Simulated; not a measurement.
# InLa3, r2SCAN: a self-consistent calculation at fixed positions

Program: an electronic-structure code (development build), plane waves with its own PAW datasets. The cell is a known structure type with other elements put in, then strained and with its atoms displaced. It was generated, and needn't be a real material.

## Input

Lengths are in Å, energies in eV and positions fractional. Keys for the starting density, mixing and convergence are left out.

```yaml
crystal:
  lattice:
    - [5.097507, -0.015762, 0.006603]
    - [-0.015762, 5.134788, -0.022696]
    - [0.006603, -0.022696, 5.052109]
  atoms:
    - { symbol: In, position: [0.991341, 0.9952, 0.986728] }
    - { symbol: La, position: [0.99096, 0.511931, 0.498088] }
    - { symbol: La, position: [0.501841, 0.990841, 0.495464] }
    - { symbol: La, position: [0.494567, 0.494722, 0.985138] }
kpoints:
  mp_grid: { grid: [4, 4, 4], shift: [0.0, 0.5, 0.5] }
magnetization:
  spin_polarized: false
scf:
  occupations: { method: fermi_dirac }
  lower_state_search: "off"
hamiltonian:
  pseudopotentials: { kind: paw }
  xc: r2scan
basis:
  ecutwfc: 500
```

## Result

- Free energy: -24407.4651 eV per cell, -6101.8663 eV per atom (its zero depends on the PAW datasets)
- Energy extrapolated to zero smearing: -24407.3860 eV per cell
- Valence electrons: 46
- k-points at the start of the run: 32
- Spin: not polarised

Electrons near each atom are the smooth valence density's integral over a sphere (radii in Å: In 1.40, La 1.40). The spheres may overlap, only waves up to 11 Å⁻¹ are summed, and the values aren't ionic charges.

| Atom | Electrons |
|---|---|
| In 1 | 11.49 |
| La 2 | 8.26 |
| La 3 | 8.26 |
| La 4 | 8.26 |

Long-wave Fourier components of the smooth valence density, as its integral over the cell times exp(-iG·r), in electrons:

| h k l | d, Å | Re | Im |
|---|---|---|---|
| 0 1 0 | 5.135 | 3.19 | 1.07 |
| 1 0 0 | 5.097 | 3.16 | 0.84 |
| 0 0 1 | 5.052 | 3.13 | 1.28 |
| 1 -1 0 | 3.629 | 3.71 | -0.10 |
| 0 1 -1 | 3.617 | 3.63 | -0.76 |
| 1 1 0 | 3.606 | 3.63 | 0.94 |
| 1 0 1 | 3.593 | 3.63 | 0.28 |
| 0 1 1 | 3.585 | 3.66 | -0.41 |
| 1 0 -1 | 3.584 | 3.67 | -0.38 |
| 1 -1 1 | 2.959 | 18.8 | 1.55 |
| 1 1 -1 | 2.941 | 18.8 | -0.14 |
| 1 -1 -1 | 2.936 | 18.6 | -0.70 |
| 1 1 1 | 2.929 | 18.5 | 2.10 |
| 0 2 0 | 2.567 | 15.1 | 0.47 |

This state isn't known to be the ground state.
